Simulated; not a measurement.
# Cr2O4, PBEsol: a self-consistent calculation at fixed positions

Program: an electronic-structure code (development build), plane waves with its own PAW datasets. The cell is a known structure type with other elements put in, at an estimated volume. It was generated, and needn't be a real material.

## Input

Lengths are in Å, energies in eV and positions fractional. Keys for the starting density, mixing and convergence are left out.

```yaml
crystal:
  lattice:
    - [4.43634, 0.0, 0.0]
    - [0.0, 4.43634, 0.0]
    - [0.0, 0.0, 3.138649]
  atoms:
    - { symbol: Cr, position: [0.0, 0.0, 0.0] }
    - { symbol: Cr, position: [0.5, 0.5, 0.5] }
    - { symbol: O, position: [0.3081, 0.3081, 0.0] }
    - { symbol: O, position: [0.1919, 0.8081, 0.5] }
    - { symbol: O, position: [0.6919, 0.6919, 0.0] }
    - { symbol: O, position: [0.8081, 0.1919, 0.5] }
kpoints:
  mp_grid: { grid: [4, 4, 6], shift: [0.0, 0.0, 0.5] }
magnetization:
  spin_polarized: false
scf:
  occupations: { method: fermi_dirac }
  lower_state_search: "off"
hamiltonian:
  pseudopotentials: { kind: paw }
  xc: pbesol
basis:
  ecutwfc: 420
```

## Result

- Free energy: -8941.3193 eV per cell, -1490.2199 eV per atom (its zero depends on the PAW datasets)
- Energy extrapolated to zero smearing: -8941.1460 eV per cell
- Valence electrons: 52
- k-points at the start of the run: 18
- Spin: not polarised

Electrons near each atom are the smooth valence density's integral over a sphere (radii in Å: Cr 1.40, O 0.95). The spheres may overlap, only waves up to 11 Å⁻¹ are summed, and the values aren't ionic charges.

| Atom | Electrons |
|---|---|
| Cr 1 | 14.15 |
| Cr 2 | 14.15 |
| O 3 | 5.63 |
| O 4 | 5.63 |
| O 5 | 5.63 |
| O 6 | 5.63 |

Long-wave Fourier components of the smooth valence density, as its integral over the cell times exp(-iG·r), in electrons:

| h k l | d, Å | Re | Im |
|---|---|---|---|
| 1 1 0 | 3.137 | 21.1 | 0.00 |
| 1 -1 0 | 3.137 | 21.1 | 0.00 |
| 0 1 1 | 2.562 | 10.8 | 0.00 |
| 0 1 -1 | 2.562 | 10.8 | 0.00 |
| 1 0 1 | 2.562 | 10.8 | 0.00 |
| 1 0 -1 | 2.562 | 10.8 | 0.00 |
| 1 1 1 | 2.219 | -11.9 | 0.00 |
| 1 1 -1 | 2.219 | -11.9 | 0.00 |
| 1 -1 1 | 2.219 | 11.9 | 0.00 |
| 1 -1 -1 | 2.219 | 11.9 | 0.00 |
| 0 2 0 | 2.218 | 4.51 | 0.00 |
| 2 0 0 | 2.218 | 4.51 | 0.00 |
| 1 2 0 | 1.984 | 7.32 | 0.00 |
| 1 -2 0 | 1.984 | -7.32 | 0.00 |

This state isn't known to be the ground state.
